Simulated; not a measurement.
# NiMo2Si2, r2SCAN with spin-orbit coupling: a self-consistent calculation at fixed positions

Program: an electronic-structure code (development build), plane waves with its own PAW datasets. The cell is a known structure type with other elements put in, at an estimated volume. It was generated, and needn't be a real material.

## Input

Lengths are in Å, energies in eV and positions fractional. Keys for the starting density, mixing and convergence are left out.

```yaml
crystal:
  lattice:
    - [0.0, 0.0, 3.471793]
    - [3.859367, -2.483751, 1.735897]
    - [3.859367, 2.483751, -1.735897]
  atoms:
    - { symbol: Ni, position: [0.0, 0.0, 0.0], spin: 2, spin_axis: [0.78653, 0.50618, -0.35377] }
    - { symbol: Mo, position: [0.5, 0.7, 0.7], spin: 2, spin_axis: [0.78653, 0.50618, -0.35377] }
    - { symbol: Mo, position: [0.5, 0.3, 0.3], spin: 2, spin_axis: [0.78653, 0.50618, -0.35377] }
    - { symbol: Si, position: [0.8, 0.7, 0.3] }
    - { symbol: Si, position: [0.2, 0.3, 0.7] }
kpoints:
  mp_grid: { grid: [6, 4, 4], shift: [0.0, 0.5, 0.5] }
magnetization:
  noncollinear: true
  spin_orbit: true
scf:
  occupations: { method: fermi_dirac }
hamiltonian:
  pseudopotentials: { kind: paw_fr }
  xc: r2scan
basis:
  ecutwfc: 500
```

## Result

- Free energy: -17046.0427 eV per cell, -3409.2085 eV per atom (its zero depends on the PAW datasets)
- Energy extrapolated to zero smearing: -17045.9881 eV per cell
- Valence electrons: 54
- k-points at the start of the run: 48
- Spin: spinor wavefunctions, with every site's spin moment under 0.01 μB

Electrons near each atom are the smooth valence density's integral over a sphere (radii in Å: Ni 1.38, Mo 1.40, Si 1.40). The spheres may overlap, only waves up to 11 Å⁻¹ are summed, and the values aren't ionic charges.

| Atom | Electrons |
|---|---|
| Ni 1 | 18.21 |
| Mo 2 | 12.68 |
| Mo 3 | 12.68 |
| Si 4 | 4.45 |
| Si 5 | 4.45 |

Long-wave Fourier components of the smooth valence density, as its integral over the cell times exp(-iG·r), in electrons:

| h k l | d, Å | Re | Im |
|---|---|---|---|
| 0 0 1 | 4.177 | 7.86 | 0.00 |
| 0 1 0 | 4.177 | 7.86 | 0.00 |
| 0 1 1 | 3.859 | 3.36 | 0.00 |
| 1 0 -1 | 3.166 | 16.5 | 0.00 |
| 1 1 0 | 3.166 | 16.5 | 0.00 |
| 1 1 -1 | 2.846 | -0.56 | 0.00 |
| 1 0 0 | 2.846 | -0.56 | 0.00 |
| 0 1 -1 | 2.484 | 23.7 | 0.00 |
| 1 0 -2 | 2.290 | 20.6 | 0.00 |
| 1 2 0 | 2.290 | 20.6 | 0.00 |
| 1 -1 -1 | 2.290 | 20.6 | 0.00 |
| 1 1 1 | 2.290 | 20.6 | 0.00 |
| 0 2 1 | 2.285 | 20.1 | 0.00 |
| 0 1 2 | 2.285 | 20.1 | 0.00 |

This state isn't known to be the ground state.
